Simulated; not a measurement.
# As2Ni2Eu, PBEsol: a self-consistent calculation at fixed positions

Program: an electronic-structure code (development build), plane waves with its own PAW datasets. The cell is a known structure type with other elements put in, at an estimated volume. It was generated, and needn't be a real material.

## Input

Lengths are in Å, energies in eV and positions fractional. Keys for the starting density, mixing and convergence are left out.

```yaml
crystal:
  lattice:
    - [0.0, 4.07461, 0.0]
    - [4.07461, 0.0, 0.0]
    - [2.037305, 2.037305, -4.898741]
  atoms:
    - { symbol: As, position: [0.3748, 0.3748, 0.2504] }
    - { symbol: As, position: [0.6252, 0.6252, 0.7496] }
    - { symbol: Ni, position: [0.75, 0.25, 0.5] }
    - { symbol: Ni, position: [0.25, 0.75, 0.5] }
    - { symbol: Eu, position: [0.0, 0.0, 0.0] }
kpoints:
  mp_grid: { grid: [5, 5, 4], shift: [0.5, 0.5, 0.0] }
magnetization:
  spin_polarized: false
scf:
  occupations: { method: fermi_dirac, width: 0.0101 }
  lower_state_search: "off"
hamiltonian:
  pseudopotentials: { kind: paw }
  xc: pbesol
basis:
  ecutwfc: 420
```

## Result

- Free energy: -29897.5163 eV per cell, -5979.5033 eV per atom (its zero depends on the PAW datasets)
- Energy extrapolated to zero smearing: -29897.5038 eV per cell
- Valence electrons: 83
- k-points at the start of the run: 33
- Spin: not polarised

Electrons near each atom are the smooth valence density's integral over a sphere (radii in Å: As 1.40, Ni 1.38, Eu 1.40). The spheres may overlap, only waves up to 11 Å⁻¹ are summed, and the values aren't ionic charges.

| Atom | Electrons |
|---|---|
| As 1 | 14.37 |
| As 2 | 14.37 |
| Ni 3 | 17.83 |
| Ni 4 | 17.83 |
| Eu 5 | 14.84 |

Long-wave Fourier components of the smooth valence density, as its integral over the cell times exp(-iG·r), in electrons:

| h k l | d, Å | Re | Im |
|---|---|---|---|
| 0 0 1 | 4.899 | -18.9 | 0.00 |
| 0 1 0 | 3.762 | -4.63 | 0.00 |
| 0 1 1 | 3.762 | -4.63 | 0.00 |
| 1 0 0 | 3.762 | -4.63 | 0.00 |
| 1 0 1 | 3.762 | -4.63 | 0.00 |
| 1 1 1 | 2.881 | 2.00 | 0.00 |
| 1 -1 0 | 2.881 | 2.00 | 0.00 |
| 0 1 2 | 2.548 | 20.8 | 0.00 |
| 0 1 -1 | 2.548 | 20.8 | 0.00 |
| 1 0 2 | 2.548 | 20.8 | 0.00 |
| 1 0 -1 | 2.548 | 20.8 | 0.00 |
| 1 1 0 | 2.483 | 32.4 | 0.00 |
| 1 1 2 | 2.483 | 32.4 | 0.00 |
| 1 -1 1 | 2.483 | 32.4 | 0.00 |

This state isn't known to be the ground state.
